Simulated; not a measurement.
# V4Ni8, PBE: a self-consistent calculation at fixed positions

Program: an electronic-structure code (development build), plane waves with its own PAW datasets. The cell is strained, with displaced atoms. It was generated, and needn't be a real material.

## Input

Lengths are in Å, energies in eV and positions fractional. Keys for the starting density, mixing and convergence are left out.

```yaml
crystal:
  lattice:
    - [-1.272046, -3.786659, 5.290967]
    - [5.092656, 0.002674, 0.002994]
    - [1.276198, 3.789753, 1.766874]
  atoms:
    - { symbol: V, position: [0.008368, 0.004797, 0.991439] }
    - { symbol: V, position: [0.989056, 0.500583, 0.022559] }
    - { symbol: V, position: [0.512047, 0.995992, 0.500221] }
    - { symbol: V, position: [0.523743, 0.498714, 0.492561] }
    - { symbol: Ni, position: [0.349033, 0.293726, 0.028067] }
    - { symbol: Ni, position: [0.328037, 0.841451, 0.979069] }
    - { symbol: Ni, position: [0.82732, 0.323841, 0.544183] }
    - { symbol: Ni, position: [0.797996, 0.878012, 0.505665] }
    - { symbol: Ni, position: [0.162502, 0.145677, 0.482477] }
    - { symbol: Ni, position: [0.16334, 0.681291, 0.492007] }
    - { symbol: Ni, position: [0.669264, 0.139752, 0.011772] }
    - { symbol: Ni, position: [0.662863, 0.659614, 0.004846] }
kpoints:
  mp_grid: { grid: [3, 4, 5], shift: [0.5, 0.0, 0.5] }
magnetization:
  spin_polarized: false
scf:
  occupations: { method: fermi_dirac }
  lower_state_search: "off"
hamiltonian:
  pseudopotentials: { kind: paw }
  xc: pbe
basis:
  ecutwfc: 420
```

## Result

- Free energy: -58368.6248 eV per cell, -4864.0521 eV per atom (its zero depends on the PAW datasets)
- Energy extrapolated to zero smearing: -58368.4478 eV per cell
- Valence electrons: 196
- k-points at the start of the run: 31
- Spin: not polarised

Electrons near each atom are the smooth valence density's integral over a sphere (radii in Å: V 1.40, Ni 1.38). The spheres may overlap, only waves up to 11 Å⁻¹ are summed, and the values aren't ionic charges.

| Atom | Electrons |
|---|---|
| V 1 | 12.68 |
| V 2 | 12.50 |
| V 3 | 12.97 |
| V 4 | 12.60 |
| Ni 5 | 18.04 |
| Ni 6 | 18.08 |
| Ni 7 | 18.23 |
| Ni 8 | 18.42 |
| Ni 9 | 18.07 |
| Ni 10 | 17.92 |
| Ni 11 | 18.25 |
| Ni 12 | 18.14 |

Long-wave Fourier components of the smooth valence density, as the integral over the cell of the density times exp(-iG·r), in electrons:

| h k l | d, Å | Re | Im |
|---|---|---|---|
| 1 0 0 | 6.396 | -4.19 | 5.54 |
| 0 1 0 | 4.826 | 13.4 | -2.26 |
| 1 -1 0 | 4.128 | -2.56 | -1.15 |
| 0 0 1 | 4.109 | 0.20 | -1.33 |
| 1 0 -1 | 3.788 | -13.8 | -4.61 |
| 0 1 1 | 3.630 | -3.43 | 1.19 |
| 1 1 0 | 3.626 | 1.66 | -3.49 |
| 1 -1 -1 | 3.588 | 2.15 | -1.52 |
| 1 0 1 | 3.200 | -23.8 | -0.86 |
| 2 0 0 | 3.198 | -24.2 | -8.49 |
| 1 1 1 | 2.851 | -1.28 | 3.90 |
| 2 -1 0 | 2.847 | -19.4 | 2.78 |
| 2 -1 -1 | 2.791 | 4.63 | -1.84 |
| 0 1 -1 | 2.791 | 0.37 | -1.46 |

This state isn't known to be the ground state. Spin polarisation was switched off, and a magnetic state may lie much lower.
